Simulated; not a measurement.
# Sr2Au4S8, a composed functional: a self-consistent calculation at fixed positions

Program: an electronic-structure code (development build), plane waves with its own PAW datasets. The cell is a slab in vacuum. It was generated, and needn't be a real material.

## Input

Lengths are in Å, energies in eV and positions fractional. Keys for the starting density, mixing and convergence are left out.

```yaml
crystal:
  lattice:
    - [7.199339, 0.0, 0.0]
    - [0.160064, -7.226823, 0.0]
    - [0.0, 0.0, 21.88783176]
  atoms:
    - { symbol: Sr, position: [0.53436, 0.719015, 0.54338015] }
    - { symbol: Sr, position: [0.027351, 0.712853, 0.41588548] }
    - { symbol: Au, position: [0.023147, 0.981837, 0.61165637] }
    - { symbol: Au, position: [0.772988, 0.216426, 0.47921015] }
    - { symbol: Au, position: [0.035667, 0.480486, 0.6097982] }
    - { symbol: Au, position: [0.282576, 0.197918, 0.48059219] }
    - { symbol: S, position: [0.671213, 0.471965, 0.44180437] }
    - { symbol: S, position: [0.753045, 0.375434, 0.5694309] }
    - { symbol: S, position: [0.396402, 0.937325, 0.43587348] }
    - { symbol: S, position: [0.288614, 0.08144, 0.57031401] }
    - { symbol: S, position: [0.886271, 0.953509, 0.51916404] }
    - { symbol: S, position: [0.806443, 0.071286, 0.38834363] }
    - { symbol: S, position: [0.194872, 0.484901, 0.52201652] }
    - { symbol: S, position: [0.259814, 0.353303, 0.39436932] }
kpoints:
  mp_grid: { grid: [3, 3, 1], shift: [0.5, 0.5, 0.0] }
magnetization:
  spin_polarized: false
scf:
  occupations: { method: fermi_dirac, width: 0.0208 }
  lower_state_search: "off"
hamiltonian:
  pseudopotentials: { kind: paw }
  xc: { exchange: r2scan, correlation: pbe }
efield:
  axis: 3
  dipole_correction: true
basis:
  ecutwfc: 500
```

## Result

- Free energy: -67003.2050 eV per cell, -4785.9432 eV per atom (its zero depends on the PAW datasets)
- Energy extrapolated to zero smearing: -67003.2005 eV per cell
- Valence electrons: 144
- k-points at the start of the run: 5
- Spin: not polarised

Electrons near each atom are the smooth valence density's integral over a sphere (radii in Å: Sr 1.40, Au 1.40, S 1.32). The spheres may overlap, only waves up to 11 Å⁻¹ are summed, and the values aren't ionic charges.

| Atom | Electrons |
|---|---|
| Sr 1 | 7.99 |
| Sr 2 | 7.95 |
| Au 3 | 17.92 |
| Au 4 | 18.40 |
| Au 5 | 17.88 |
| Au 6 | 18.39 |
| S 7 | 5.49 |
| S 8 | 5.45 |
| S 9 | 5.34 |
| S 10 | 5.68 |
| S 11 | 5.60 |
| S 12 | 5.23 |
| S 13 | 5.53 |
| S 14 | 5.29 |

Long-wave Fourier components of the smooth valence density, as its integral over the cell times exp(-iG·r), in electrons:

| h k l | d, Å | Re | Im |
|---|---|---|---|
| 0 0 1 | 21.888 | -127 | 11.6 |
| 0 0 2 | 10.944 | 82.9 | -16.1 |
| 0 0 3 | 7.296 | -32.5 | 10.4 |
| 0 1 0 | 7.227 | 7.56 | -28.1 |
| 1 0 0 | 7.198 | 32.1 | -6.01 |
| 0 1 1 | 6.862 | -10.3 | 25.4 |
| 0 1 -1 | 6.862 | -3.74 | 28.2 |
| 1 0 1 | 6.837 | -19.9 | 21.8 |
| 1 0 -1 | 6.837 | -27.2 | -12.9 |
| 0 1 2 | 6.031 | 11.8 | -21.4 |
| 0 1 -2 | 6.031 | -0.20 | -26.4 |
| 1 0 2 | 6.014 | -2.74 | -26.1 |
| 1 0 -2 | 6.014 | 7.82 | 24.7 |
| 0 0 4 | 5.472 | -4.41 | 3.12 |

This state isn't known to be the ground state.
